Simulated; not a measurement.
# Cd6Lu2, PBE: a self-consistent calculation at fixed positions

Program: an electronic-structure code (development build), plane waves with its own PAW datasets. The cell matches entry 1524111 of the Crystallography Open Database, at 1.005 times its volume per atom.

## Input

Lengths are in Å, energies in eV and positions fractional. Keys for the starting density, mixing and convergence are left out.

```yaml
crystal:
  lattice:
    - [3.576348, 5.26785, 0.0]
    - [3.576348, -5.26785, 0.0]
    - [0.0, 0.0, -4.779483]
  atoms:
    - { symbol: Cd, position: [0.3079, 0.1179, 0.75] }
    - { symbol: Cd, position: [0.6921, 0.8821, 0.25] }
    - { symbol: Cd, position: [0.1179, 0.3079, 0.25] }
    - { symbol: Cd, position: [0.8821, 0.6921, 0.75] }
    - { symbol: Lu, position: [0.3679, 0.6321, 0.75] }
    - { symbol: Lu, position: [0.6321, 0.3679, 0.25] }
    - { symbol: Cd, position: [0.8249, 0.1751, 0.75] }
    - { symbol: Cd, position: [0.1751, 0.8249, 0.25] }
kpoints:
  mp_grid: { grid: [3, 3, 4], shift: [0.5, 0.5, 0.5] }
magnetization:
  spin_polarized: false
scf:
  occupations: { method: fermi_dirac }
  lower_state_search: "off"
hamiltonian:
  pseudopotentials: { kind: paw }
  xc: pbe
basis:
  ecutwfc: 420
```

## Result

- Free energy: -78993.2805 eV per cell, -9874.1601 eV per atom (its zero depends on the PAW datasets)
- Energy extrapolated to zero smearing: -78993.1856 eV per cell
- Valence electrons: 170
- k-points at the start of the run: 8
- Spin: not polarised

Electrons near each atom are the smooth valence density's integral over a sphere (radii in Å: Cd 1.40, Lu 1.40). The spheres may overlap, only waves up to 11 Å⁻¹ are summed, and the values aren't ionic charges.

| Atom | Electrons |
|---|---|
| Cd 1 | 18.82 |
| Cd 2 | 18.82 |
| Cd 3 | 18.82 |
| Cd 4 | 18.82 |
| Lu 5 | 22.80 |
| Lu 6 | 22.80 |
| Cd 7 | 18.80 |
| Cd 8 | 18.80 |

Long-wave Fourier components of the smooth valence density, as its integral over the cell times exp(-iG·r), in electrons:

| h k l | d, Å | Re | Im |
|---|---|---|---|
| 0 1 0 | 5.918 | -0.21 | 0.00 |
| 1 0 0 | 5.918 | -0.21 | 0.00 |
| 1 -1 0 | 5.268 | 1.27 | 0.00 |
| 0 1 1 | 3.718 | -8.92 | 0.00 |
| 0 1 -1 | 3.718 | 8.92 | 0.00 |
| 1 0 1 | 3.718 | 8.92 | 0.00 |
| 1 0 -1 | 3.718 | -8.92 | 0.00 |
| 1 1 0 | 3.576 | 14.1 | 0.00 |
| 1 -1 1 | 3.540 | -5.84 | 0.00 |
| 1 -1 -1 | 3.540 | 5.84 | 0.00 |
| 1 -2 0 | 3.152 | -2.37 | 0.00 |
| 2 -1 0 | 3.152 | -2.37 | 0.00 |
| 0 2 0 | 2.959 | -36.3 | 0.00 |
| 2 0 0 | 2.959 | -36.3 | 0.00 |

This state isn't known to be the ground state.
